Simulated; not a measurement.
# Al9Y9Ge6Ni3, a composed functional: a self-consistent calculation at fixed positions

Program: an electronic-structure code (development build), plane waves with its own PAW datasets. The cell is a slab in vacuum. It was generated, and needn't be a real material.

## Input

Lengths are in Å, energies in eV and positions fractional. Keys for the starting density, mixing and convergence are left out.

```yaml
crystal:
  lattice:
    - [7.176815, 0.0, 0.0]
    - [4.030623, -6.069412, 0.0]
    - [0.0, 0.0, 21.36422]
  atoms:
    - { symbol: Al, position: [0.823142, 0.182781, 0.150628] }
    - { symbol: Al, position: [0.908093, 0.116232, 0.344] }
    - { symbol: Al, position: [0.951369, 0.090296, 0.546352] }
    - { symbol: Al, position: [0.067032, 0.70766, 0.152528] }
    - { symbol: Al, position: [0.11568, 0.678265, 0.34395] }
    - { symbol: Al, position: [0.17773, 0.6128, 0.542483] }
    - { symbol: Al, position: [0.287232, 0.944674, 0.150698] }
    - { symbol: Al, position: [0.333019, 0.900556, 0.347034] }
    - { symbol: Al, position: [0.404595, 0.848501, 0.542522] }
    - { symbol: "Y", position: [0.414621, 0.594637, 0.054212] }
    - { symbol: "Y", position: [0.46922, 0.554279, 0.24655] }
    - { symbol: "Y", position: [0.555536, 0.488167, 0.448368] }
    - { symbol: "Y", position: [0.03214, 0.390525, 0.05362] }
    - { symbol: "Y", position: [0.058457, 0.346268, 0.243262] }
    - { symbol: "Y", position: [0.146151, 0.271484, 0.450018] }
    - { symbol: "Y", position: [0.617182, 0.992259, 0.054421] }
    - { symbol: "Y", position: [0.67712, 0.918744, 0.247454] }
    - { symbol: "Y", position: [0.719025, 0.887046, 0.443828] }
    - { symbol: Ge, position: [0.378983, 0.278046, 0.145923] }
    - { symbol: Ge, position: [0.432983, 0.258473, 0.349264] }
    - { symbol: Ge, position: [0.482394, 0.196797, 0.547674] }
    - { symbol: Ge, position: [0.710307, 0.638193, 0.136296] }
    - { symbol: Ge, position: [0.781622, 0.583373, 0.34725] }
    - { symbol: Ge, position: [0.843534, 0.509234, 0.54283] }
    - { symbol: Ni, position: [0.009363, 0.006654, 0.04889] }
    - { symbol: Ni, position: [0.07109, 0.938071, 0.243783] }
    - { symbol: Ni, position: [0.13713, 0.883322, 0.445232] }
kpoints:
  mp_grid: { grid: [3, 3, 1], shift: [0.0, 0.0, 0.0] }
magnetization:
  spin_polarized: false
scf:
  occupations: { method: methfessel_paxton, width: 0.1772 }
  lower_state_search: "off"
hamiltonian:
  pseudopotentials: { kind: paw }
  xc: { exchange: { pbe: 0.24, rpbe: 0.76 }, correlation: lyp }
basis:
  ecutwfc: 420
```

## Result

- Free energy: -82873.4137 eV per cell, -3069.3857 eV per atom (its zero depends on the PAW datasets)
- Energy extrapolated to zero smearing: -82873.4081 eV per cell
- Valence electrons: 264
- k-points at the start of the run: 5
- Spin: not polarised

Electrons near each atom are the smooth valence density's integral over a sphere (radii in Å: Al 1.40, Y 1.40, Ge 1.40, Ni 1.38). The spheres may overlap, only waves up to 11 Å⁻¹ are summed, and the values aren't ionic charges.

| Atom | Electrons |
|---|---|
| Al 1 | 2.08 |
| Al 2 | 2.13 |
| Al 3 | 1.94 |
| Al 4 | 2.13 |
| Al 5 | 2.14 |
| Al 6 | 1.91 |
| Al 7 | 2.16 |
| Al 8 | 2.16 |
| Al 9 | 1.95 |
| Y 10 | 8.86 |
| Y 11 | 8.96 |
| Y 12 | 8.92 |
| Y 13 | 8.90 |
| Y 14 | 8.92 |
| Y 15 | 8.96 |
| Y 16 | 8.91 |
| Y 17 | 8.89 |
| Y 18 | 8.88 |
| Ge 19 | 13.16 |
| Ge 20 | 13.04 |
| Ge 21 | 12.87 |
| Ge 22 | 13.19 |
| Ge 23 | 13.11 |
| Ge 24 | 12.96 |
| Ni 25 | 17.43 |
| Ni 26 | 17.78 |
| Ni 27 | 17.68 |

Long-wave Fourier components of the smooth valence density, as its integral over the cell times exp(-iG·r), in electrons:

| h k l | d, Å | Re | Im |
|---|---|---|---|
| 0 0 1 | 21.364 | -31.8 | -131 |
| 0 0 2 | 10.682 | 37.3 | -22.3 |
| 0 0 3 | 7.121 | -22.9 | -29.0 |
| 1 1 0 | 6.372 | -0.11 | -3.66 |
| 1 1 1 | 6.106 | 7.79 | -3.06 |
| 1 1 -1 | 6.106 | 11.5 | 3.57 |
| 0 1 0 | 6.069 | 6.04 | -2.94 |
| 1 0 0 | 5.979 | 7.27 | 0.84 |
| 0 1 1 | 5.838 | 15.9 | -1.50 |
| 0 1 -1 | 5.838 | 3.51 | 7.54 |
| 1 0 1 | 5.757 | 4.56 | -5.65 |
| 1 0 -1 | 5.757 | 10.8 | 3.10 |
| 1 1 2 | 5.472 | 2.90 | 4.65 |
| 1 1 -2 | 5.472 | 2.78 | -10.3 |

This state isn't known to be the ground state.
